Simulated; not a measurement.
# S2Ag4, a composed functional: a self-consistent calculation at fixed positions

Program: an electronic-structure code (development build), plane waves with its own PAW datasets. The cell is a known structure type with other elements put in, then strained and with its atoms displaced. It was generated, and needn't be a real material.

## Input

Lengths are in Å, energies in eV and positions fractional. Keys for the starting density, mixing and convergence are left out.

```yaml
crystal:
  lattice:
    - [2.555383, 4.427371, 0.010378]
    - [-2.565877, 4.433429, 0.009082]
    - [0.001779, 0.01542, 7.042445]
  atoms:
    - { symbol: S, position: [0.346784, 0.337721, 0.260545] }
    - { symbol: S, position: [0.704743, 0.665042, 0.742297] }
    - { symbol: Ag, position: [0.008194, 0.003871, 0.992086] }
    - { symbol: Ag, position: [0.021648, 0.983195, 0.500582] }
    - { symbol: Ag, position: [0.648685, 0.657156, 0.243132] }
    - { symbol: Ag, position: [0.301848, 0.379326, 0.729865] }
kpoints:
  mp_grid: { grid: [4, 4, 3], shift: [0.5, 0.5, 0.0] }
magnetization:
  spin_polarized: false
scf:
  occupations: { method: fermi_dirac }
  lower_state_search: "off"
hamiltonian:
  pseudopotentials: { kind: paw }
  xc: { exchange: b88, correlation: lyp }
basis:
  ecutwfc: 420
```

## Result

- Free energy: -32234.4221 eV per cell, -5372.4037 eV per atom (its zero depends on the PAW datasets)
- Energy extrapolated to zero smearing: -32234.4041 eV per cell
- Valence electrons: 88
- k-points at the start of the run: 24
- Spin: not polarised

Electrons near each atom are the smooth valence density's integral over a sphere (radii in Å: S 1.32, Ag 1.40). The spheres may overlap, only waves up to 11 Å⁻¹ are summed, and the values aren't ionic charges.

| Atom | Electrons |
|---|---|
| S 1 | 4.99 |
| S 2 | 5.01 |
| Ag 3 | 17.71 |
| Ag 4 | 17.72 |
| Ag 5 | 17.77 |
| Ag 6 | 17.79 |

Long-wave Fourier components of the smooth valence density, as its integral over the cell times exp(-iG·r), in electrons:

| h k l | d, Å | Re | Im |
|---|---|---|---|
| 0 0 1 | 7.042 | -2.07 | 0.81 |
| 0 1 0 | 4.439 | 6.72 | 3.59 |
| 1 1 0 | 4.430 | 14.5 | -1.34 |
| 1 0 0 | 4.429 | 13.0 | -4.54 |
| 0 1 1 | 3.758 | 17.0 | -1.68 |
| 1 1 1 | 3.757 | -19.9 | -4.29 |
| 1 0 1 | 3.754 | 19.3 | 9.31 |
| 0 1 -1 | 3.752 | -14.5 | 1.58 |
| 1 0 -1 | 3.745 | -18.4 | -2.35 |
| 1 1 -1 | 3.743 | 21.3 | -1.68 |
| 0 0 2 | 3.521 | -6.05 | -3.30 |
| 1 1 2 | 2.763 | 36.3 | 1.74 |
| 0 1 2 | 2.761 | 40.0 | 2.74 |
| 1 0 2 | 2.760 | 34.6 | 1.39 |

This state isn't known to be the ground state.
